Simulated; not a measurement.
# V2O4, ωPBEh: a self-consistent calculation at fixed positions

Program: an electronic-structure code (development build), plane waves with its own PAW datasets. The cell matches entry 1521124 of the Crystallography Open Database, at 1.014 times its volume per atom.

## Input

Lengths are in Å, energies in eV and positions fractional. Keys for the starting density, mixing and convergence are left out.

```yaml
crystal:
  lattice:
    - [4.526904, 0.0, 0.0]
    - [0.0, 2.912449, 0.0]
    - [-0.144889, 0.0, 4.636159]
  atoms:
    - { symbol: V, position: [0.0, 0.0, 0.0], spin: 2.0 }
    - { symbol: O, position: [0.761, 0.5, 0.206], spin: 0.0 }
    - { symbol: O, position: [0.239, 0.5, 0.794], spin: 0.0 }
    - { symbol: O, position: [0.726, 0.0, 0.704], spin: 0.0 }
    - { symbol: O, position: [0.274, 0.0, 0.296], spin: 0.0 }
    - { symbol: V, position: [0.5, 0.5, 0.5], spin: 2.0 }
kpoints:
  mp_grid: { grid: [4, 6, 4], shift: [0, 0, 0] }
magnetization:
  spin_polarized: true
scf:
  occupations: { method: fermi_dirac }
hamiltonian:
  pseudopotentials: { kind: paw }
  xc: wpbeh
total_charge: 1
basis:
  ecutwfc: 420
```

## Result

- Free energy: -8107.1442 eV per cell, -1351.1907 eV per atom (its zero depends on the PAW datasets)
- Energy extrapolated to zero smearing: -8107.1432 eV per cell
- Valence electrons: 49
- k-points at the start of the run: 40
- Spin: collinear
- Total spin moment of the cell: about 1.0 μB

Electrons near each atom are the smooth valence density's integral over a sphere (radii in Å: V 1.40, O 0.95). The spheres may overlap, only waves up to 11 Å⁻¹ are summed, and the values aren't ionic charges. The spin moments are the program's own, from other spheres that don't overlap.

| Atom | Electrons | Spin moment, μB |
|---|---|---|
| V 1 | 12.81 | 0.79 |
| O 2 | 5.65 | -0.03 |
| O 3 | 5.65 | -0.03 |
| O 4 | 5.70 | -0.04 |
| O 5 | 5.70 | -0.04 |
| V 6 | 12.96 | 0.07 |

Long-wave Fourier components of the smooth valence density, as its integral over the cell times exp(-iG·r), in electrons:

| h k l | d, Å | Re | Im |
|---|---|---|---|
| 0 0 1 | 4.636 | -0.06 | 0.00 |
| 1 0 0 | 4.525 | -0.80 | 0.00 |
| 1 0 -1 | 3.290 | 17.2 | 0.00 |
| 1 0 1 | 3.189 | 17.3 | 0.00 |
| 0 1 0 | 2.912 | 0.08 | 0.00 |
| 0 1 1 | 2.466 | 9.50 | 0.00 |
| 0 1 -1 | 2.466 | 9.50 | 0.00 |
| 1 1 0 | 2.449 | 12.0 | 0.00 |
| 1 -1 0 | 2.449 | 12.0 | 0.00 |
| 0 0 2 | 2.318 | 0.89 | 0.00 |
| 2 0 0 | 2.262 | -0.86 | 0.00 |
| 1 1 -1 | 2.181 | 13.0 | 0.00 |
| 1 -1 -1 | 2.181 | 13.0 | 0.00 |
| 1 1 1 | 2.151 | -12.4 | 0.00 |

This state isn't known to be the ground state. A hybrid can settle in a wrong state on a partly filled d or f shell, so these values are doubtful.
